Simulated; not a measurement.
# Pb2Pd4Gd4, LDA: a self-consistent calculation at fixed positions

Program: an electronic-structure code (development build), plane waves with its own PAW datasets. The cell is a slab in vacuum. It was generated, and needn't be a real material.

## Input

Lengths are in Å, energies in eV and positions fractional. Keys for the starting density, mixing and convergence are left out.

```yaml
crystal:
  lattice:
    - [7.75025, 0.0, 0.0]
    - [-0.026984, 3.731917, 0.0]
    - [0.0, 0.0, 24.32430978]
  atoms:
    - { symbol: Pb, position: [0.995833, 0.021735, 0.38643662] }
    - { symbol: Pb, position: [0.519295, 0.035468, 0.54643434] }
    - { symbol: Pd, position: [0.94193, 0.06654, 0.50796757] }
    - { symbol: Pd, position: [0.373588, 0.981827, 0.42157429] }
    - { symbol: Pd, position: [0.135561, 0.070961, 0.59376382] }
    - { symbol: Pd, position: [0.597985, 0.035417, 0.34944465] }
    - { symbol: Gd, position: [0.675092, 0.609839, 0.44322275] }
    - { symbol: Gd, position: [0.194597, 0.565263, 0.50370591] }
    - { symbol: Gd, position: [0.369857, 0.5721, 0.65055535] }
    - { symbol: Gd, position: [0.852762, 0.52801, 0.60953389] }
kpoints:
  mp_grid: { grid: [3, 5, 1], shift: [0.5, 0.0, 0.0] }
magnetization:
  spin_polarized: false
scf:
  occupations: { method: fermi_dirac }
  lower_state_search: "off"
hamiltonian:
  pseudopotentials: { kind: paw }
  xc: lda
efield:
  axis: 3
  dipole_correction: true
basis:
  ecutwfc: 420
```

## Result

- Free energy: -87064.8338 eV per cell, -8706.4834 eV per atom (its zero depends on the PAW datasets)
- Energy extrapolated to zero smearing: -87063.0349 eV per cell
- Valence electrons: 172
- k-points at the start of the run: 8
- Spin: not polarised

Electrons near each atom are the smooth valence density's integral over a sphere (radii in Å: Pb 1.40, Pd 1.40, Gd 1.40). The spheres may overlap, only waves up to 11 Å⁻¹ are summed, and the values aren't ionic charges.

| Atom | Electrons |
|---|---|
| Pb 1 | 11.96 |
| Pb 2 | 12.13 |
| Pd 3 | 17.40 |
| Pd 4 | 17.26 |
| Pd 5 | 17.43 |
| Pd 6 | 17.13 |
| Gd 7 | 15.87 |
| Gd 8 | 16.00 |
| Gd 9 | 15.85 |
| Gd 10 | 15.84 |

Long-wave Fourier components of the smooth valence density, as the integral over the cell of the density times exp(-iG·r), in electrons:

| h k l | d, Å | Re | Im |
|---|---|---|---|
| 0 0 1 | 24.324 | -141 | 2.70 |
| 0 0 2 | 12.162 | 69.6 | -3.70 |
| 0 0 3 | 8.108 | -1.03 | 2.56 |
| 1 0 0 | 7.750 | -1.81 | -6.80 |
| 1 0 1 | 7.384 | 11.7 | 18.1 |
| 1 0 -1 | 7.384 | -19.0 | -5.43 |
| 1 0 2 | 6.536 | -3.94 | -24.5 |
| 1 0 -2 | 6.536 | 32.0 | 14.0 |
| 0 0 4 | 6.081 | -30.6 | 0.09 |
| 1 0 3 | 5.602 | -10.7 | 24.1 |
| 1 0 -3 | 5.602 | -24.8 | -16.2 |
| 0 0 5 | 4.865 | 22.8 | -3.13 |
| 1 0 4 | 4.784 | 16.3 | -17.9 |
| 1 0 -4 | 4.784 | 4.25 | 12.4 |

This state isn't known to be the ground state. Spin polarisation was switched off, and a magnetic state may lie much lower.
